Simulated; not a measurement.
# BaAg2S2, PBE: a self-consistent calculation at fixed positions

Program: an electronic-structure code (development build), plane waves with its own PAW datasets. The cell is strained, with displaced atoms. It was generated, and needn't be a real material.

## Input

Lengths are in Å, energies in eV and positions fractional. Keys for the starting density, mixing and convergence are left out.

```yaml
crystal:
  lattice:
    - [4.307513, -0.015636, 0.034122]
    - [-2.167298, 3.812014, -0.000122]
    - [0.055968, 0.032082, 6.973361]
  atoms:
    - { symbol: Ba, position: [0.996683, 0.996407, 0.012153] }
    - { symbol: Ag, position: [0.328919, 0.680494, 0.6196] }
    - { symbol: Ag, position: [0.674438, 0.383024, 0.377981] }
    - { symbol: S, position: [0.333812, 0.672066, 0.252367] }
    - { symbol: S, position: [0.656187, 0.326329, 0.744467] }
kpoints:
  mp_grid: { grid: [5, 5, 3], shift: [0.5, 0.0, 0.0] }
magnetization:
  spin_polarized: false
scf:
  occupations: { method: gaussian, width: 0.2939 }
  lower_state_search: "off"
hamiltonian:
  pseudopotentials: { kind: paw }
  xc: pbe
basis:
  ecutwfc: 420
```

## Result

- Free energy: -22939.0621 eV per cell, -4587.8124 eV per atom (its zero depends on the PAW datasets)
- Energy extrapolated to zero smearing: -22939.0621 eV per cell
- Valence electrons: 60
- k-points at the start of the run: 38
- Spin: not polarised

Electrons near each atom are the smooth valence density's integral over a sphere (radii in Å: Ba 1.40, Ag 1.40, S 1.32). The spheres may overlap, only waves up to 11 Å⁻¹ are summed, and the values aren't ionic charges.

| Atom | Electrons |
|---|---|
| Ba 1 | 7.43 |
| Ag 2 | 18.04 |
| Ag 3 | 18.07 |
| S 4 | 5.41 |
| S 5 | 5.36 |

Long-wave Fourier components of the smooth valence density, as the integral over the cell of the density times exp(-iG·r), in electrons:

| h k l | d, Å | Re | Im |
|---|---|---|---|
| 0 0 1 | 6.973 | -17.7 | -0.78 |
| 0 1 0 | 3.804 | -15.5 | 3.53 |
| 1 -1 0 | 3.760 | -11.1 | -2.46 |
| 1 0 0 | 3.736 | -12.5 | 0.12 |
| 0 0 2 | 3.486 | -0.87 | -0.80 |
| 0 1 1 | 3.352 | 6.50 | 0.49 |
| 0 1 -1 | 3.327 | 24.7 | -5.06 |
| 1 -1 1 | 3.322 | 1.40 | -1.73 |
| 1 0 1 | 3.319 | 24.4 | -0.51 |
| 1 -1 -1 | 3.296 | 23.5 | 4.75 |
| 1 0 -1 | 3.268 | 1.90 | 0.63 |
| 0 1 2 | 2.582 | 21.2 | -3.45 |
| 1 0 2 | 2.573 | -15.7 | -0.31 |
| 1 -1 2 | 2.568 | 23.5 | 3.67 |

This state isn't known to be the ground state.
